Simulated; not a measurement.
# CuO2CaBr2, PBE +U: a self-consistent calculation at fixed positions

Program: an electronic-structure code (development build), plane waves with its own PAW datasets. The cell is a crystal's, with a point defect. It was generated, and needn't be a real material.

## Input

Lengths are in Å, energies in eV and positions fractional. Keys for the starting density, mixing and convergence are left out.

```yaml
crystal:
  lattice:
    - [-0.001647, 3.895258, 0.001515]
    - [3.89232, -0.001647, 0.00203]
    - [1.940815, 1.943431, -8.669976]
  atoms:
    - { symbol: Cu, position: [0.97879, 0.006837, 0.016232] }
    - { symbol: O, position: [0.441439, 0.007742, 0.997998] }
    - { symbol: O, position: [0.968619, 0.505238, 0.014605] }
    - { symbol: Ca, position: [0.386435, 0.414603, 0.203568] }
    - { symbol: Br, position: [0.213999, 0.145549, 0.670235] }
    - { symbol: Br, position: [0.78777, 0.790076, 0.355326] }
kpoints:
  mp_grid: { grid: [5, 5, 2], shift: [0.0, 0.0, 0.5] }
magnetization:
  spin_polarized: true
scf:
  occupations: { method: fermi_dirac }
hamiltonian:
  pseudopotentials: { kind: paw }
  xc: pbe
  hubbard:
    projectors: all-electron-ortho-atomic
    sites: [{ species: Cu, l: d, u_eff: 3.85 }]
total_charge: -2
basis:
  ecutwfc: 420
```

## Result

- Free energy: -15133.8906 eV per cell, -2522.3151 eV per atom (its zero depends on the PAW datasets)
- Energy extrapolated to zero smearing: -15133.8783 eV per cell
- Valence electrons: 57
- k-points at the start of the run: 25
- Spin: collinear, with every site's spin moment under 0.01 μB

Electrons near each atom are the smooth valence density's integral over a sphere (radii in Å: Cu 1.40, O 0.95, Ca 1.40, Br 1.40). The spheres may overlap, only waves up to 11 Å⁻¹ are summed, and the values aren't ionic charges.

| Atom | Electrons |
|---|---|
| Cu 1 | 19.41 |
| O 2 | 5.65 |
| O 3 | 5.63 |
| Ca 4 | 8.59 |
| Br 5 | 6.18 |
| Br 6 | 6.24 |

Eigenvalues of the Hubbard occupation matrices (spin up; spin down):

- Cu 1 3d: 0.80 0.97 0.99 0.99 1.00; 0.80 0.97 0.99 0.99 1.00

Long-wave Fourier components of the smooth valence density, as its integral over the cell times exp(-iG·r), in electrons:

| h k l | d, Å | Re | Im |
|---|---|---|---|
| 0 0 1 | 8.672 | 25.6 | -10.2 |
| 0 0 2 | 4.336 | 17.1 | -7.89 |
| 1 0 0 | 3.801 | 12.7 | -3.13 |
| 1 0 1 | 3.800 | 16.2 | 2.26 |
| 0 1 0 | 3.799 | 13.6 | -3.47 |
| 0 1 1 | 3.797 | 14.9 | 3.24 |
| 1 0 -1 | 3.232 | 10.8 | -2.61 |
| 0 1 -1 | 3.230 | 9.97 | -7.22 |
| 1 0 2 | 3.229 | 10.4 | 3.88 |
| 0 1 2 | 3.227 | 10.5 | 2.21 |
| 0 0 3 | 2.891 | 23.0 | -3.07 |
| 1 -1 0 | 2.755 | 15.5 | -0.29 |
| 1 1 1 | 2.752 | 15.5 | -1.47 |
| 1 -1 1 | 2.625 | 6.59 | -5.31 |

This state isn't known to be the ground state.
